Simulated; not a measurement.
# Cr2Te2, a composed functional: a self-consistent calculation at fixed positions

Program: an electronic-structure code (development build), plane waves with its own PAW datasets. The cell matches entry 1525990 of the Crystallography Open Database, at 0.961 times its volume per atom.

## Input

Lengths are in Å, energies in eV and positions fractional. Keys for the starting density, mixing and convergence are left out.

```yaml
crystal:
  lattice:
    - [3.73947777, 0.0, 0.0]
    - [-1.86973889, 3.23848642, 0.0]
    - [0.0, 0.0, 5.72268366]
  atoms:
    - { symbol: Cr, position: [0.0, 0.0, 0.0], spin: 3.0 }
    - { symbol: Cr, position: [0.0, 0.0, 0.5], spin: 3.0 }
    - { symbol: Te, position: [0.3333, 0.6667, 0.25] }
    - { symbol: Te, position: [0.6666, 0.3333, 0.75] }
kpoints:
  mp_grid: { grid: [6, 6, 3], shift: [0.0, 0.0, 0.5] }
magnetization:
  spin_polarized: true
scf:
  occupations: { method: fermi_dirac }
hamiltonian:
  pseudopotentials: { kind: paw }
  xc:
    exchange: { pbe: { weight: 1.0, kappa: 0.861, mu: 0.1722 } }
    correlation: { pbe: 1.0 }
basis:
  ecutwfc: 420
```

## Result

- Free energy: -20599.8480 eV per cell, -5149.9620 eV per atom (its zero depends on the PAW datasets)
- Energy extrapolated to zero smearing: -20599.8037 eV per cell
- Valence electrons: 60
- k-points at the start of the run: 26
- Spin: collinear
- Total spin moment of the cell: about 5.2 μB

Electrons near each atom are the smooth valence density's integral over a sphere (radii in Å: Cr 1.40, Te 1.40). The spheres may overlap, only waves up to 11 Å⁻¹ are summed, and the values aren't ionic charges. The spin moments are the program's own, from other spheres that don't overlap.

| Atom | Electrons | Spin moment, μB |
|---|---|---|
| Cr 1 | 13.74 | 2.38 |
| Cr 2 | 13.74 | 2.38 |
| Te 3 | 14.47 | -0.03 |
| Te 4 | 14.47 | -0.03 |

Long-wave Fourier components of the smooth valence density, as its integral over the cell times exp(-iG·r), in electrons:

| h k l | d, Å | Re | Im |
|---|---|---|---|
| 0 1 0 | 3.239 | 9.84 | 0.00 |
| 1 0 0 | 3.239 | 9.84 | 0.00 |
| 1 -1 0 | 3.239 | 9.84 | 0.00 |
| 0 0 2 | 2.861 | 0.26 | 0.00 |
| 0 1 1 | 2.818 | 15.3 | 0.00 |
| 0 1 -1 | 2.818 | -15.3 | 0.00 |
| 1 0 1 | 2.818 | -15.3 | 0.00 |
| 1 0 -1 | 2.818 | 15.3 | 0.00 |
| 1 -1 1 | 2.818 | 15.3 | 0.00 |
| 1 -1 -1 | 2.818 | -15.3 | 0.00 |
| 0 1 2 | 2.144 | 20.8 | 0.00 |
| 0 1 -2 | 2.144 | 20.8 | 0.00 |
| 1 0 2 | 2.144 | 20.8 | 0.00 |
| 1 0 -2 | 2.144 | 20.8 | 0.00 |

This state isn't known to be the ground state.
